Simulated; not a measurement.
# C4NH7, a composed functional: a self-consistent calculation at fixed positions

Program: an electronic-structure code (development build), plane waves with its own PAW datasets. The system is an isolated atom, molecule or cluster in a periodic box.

## Input

Lengths are in Å, energies in eV and positions fractional. Keys for the starting density, mixing and convergence are left out.

```yaml
crystal:
  lattice:
    - [14.472769, 0.0, 0.0]
    - [0.0, 14.562026, 0.0]
    - [0.0, 0.0, 15.325771]
  atoms:
    - { symbol: C, position: [0.468694068, 0.509934436, 0.58111231] }
    - { symbol: C, position: [0.453349851, 0.534030024, 0.48247413] }
    - { symbol: C, position: [0.541845428, 0.500221653, 0.436238362] }
    - { symbol: "N", position: [0.599444596, 0.458284974, 0.494177281] }
    - { symbol: C, position: [0.563246711, 0.469683621, 0.589603131] }
    - { symbol: H, position: [0.406421335, 0.466903746, 0.60086076] }
    - { symbol: H, position: [0.462677733, 0.578471267, 0.61414516] }
    - { symbol: H, position: [0.396108092, 0.500424114, 0.451462167] }
    - { symbol: H, position: [0.448974914, 0.606319827, 0.471742776] }
    - { symbol: H, position: [0.560532931, 0.508539869, 0.374061495] }
    - { symbol: H, position: [0.550954867, 0.393680173, 0.609660969] }
    - { symbol: H, position: [0.603891908, 0.506334351, 0.625938505] }
kpoints:
  mp_grid: { grid: [1, 1, 1], shift: [0, 0, 0] }
magnetization:
  spin_polarized: false
scf:
  occupations: { method: fixed }
hamiltonian:
  pseudopotentials: { kind: paw }
  xc: { exchange: pbesol, correlation: pbesol, exx: { coeff: 0.165 } }
basis:
  ecutwfc: 420
```

## Result

- Free energy: -1479.0107 eV per cell, -123.2509 eV per atom (its zero depends on the PAW datasets)
- Valence electrons: 28
- k-points at the start of the run: 1
- Spin: not polarised

Electrons near each atom are the smooth valence density's integral over a sphere (radii in Å: C 1.06, N 1.02, H 0.66). The spheres may overlap, only waves up to 11 Å⁻¹ are summed, and the values aren't ionic charges.

| Atom | Electrons |
|---|---|
| C 1 | 4.58 |
| C 2 | 4.64 |
| C 3 | 4.63 |
| N 4 | 5.12 |
| C 5 | 4.68 |
| H 6 | 0.82 |
| H 7 | 0.85 |
| H 8 | 0.89 |
| H 9 | 0.91 |
| H 10 | 0.99 |
| H 11 | 0.80 |
| H 12 | 1.04 |

Long-wave Fourier components of the smooth valence density, as its integral over the cell times exp(-iG·r), in electrons:

| h k l | d, Å | Re | Im |
|---|---|---|---|
| 0 0 1 | 15.326 | -24.8 | 3.23 |
| 0 1 0 | 14.562 | -26.5 | -0.68 |
| 1 0 0 | 14.473 | -25.0 | 3.24 |
| 0 1 1 | 10.557 | 24.1 | -2.41 |
| 0 1 -1 | 10.557 | 22.9 | 3.53 |
| 1 0 1 | 10.522 | 21.9 | -5.76 |
| 1 0 -1 | 10.522 | 22.2 | 0.08 |
| 1 1 0 | 10.265 | 25.3 | -2.72 |
| 1 -1 0 | 10.265 | 21.9 | -3.46 |
| 1 1 1 | 8.529 | -22.9 | 5.31 |
| 1 1 -1 | 8.529 | -22.0 | -0.44 |
| 1 -1 1 | 8.529 | -18.6 | 5.46 |
| 1 -1 -1 | 8.529 | -19.9 | 0.50 |
| 0 0 2 | 7.663 | 16.7 | -4.48 |

This state isn't known to be the ground state.
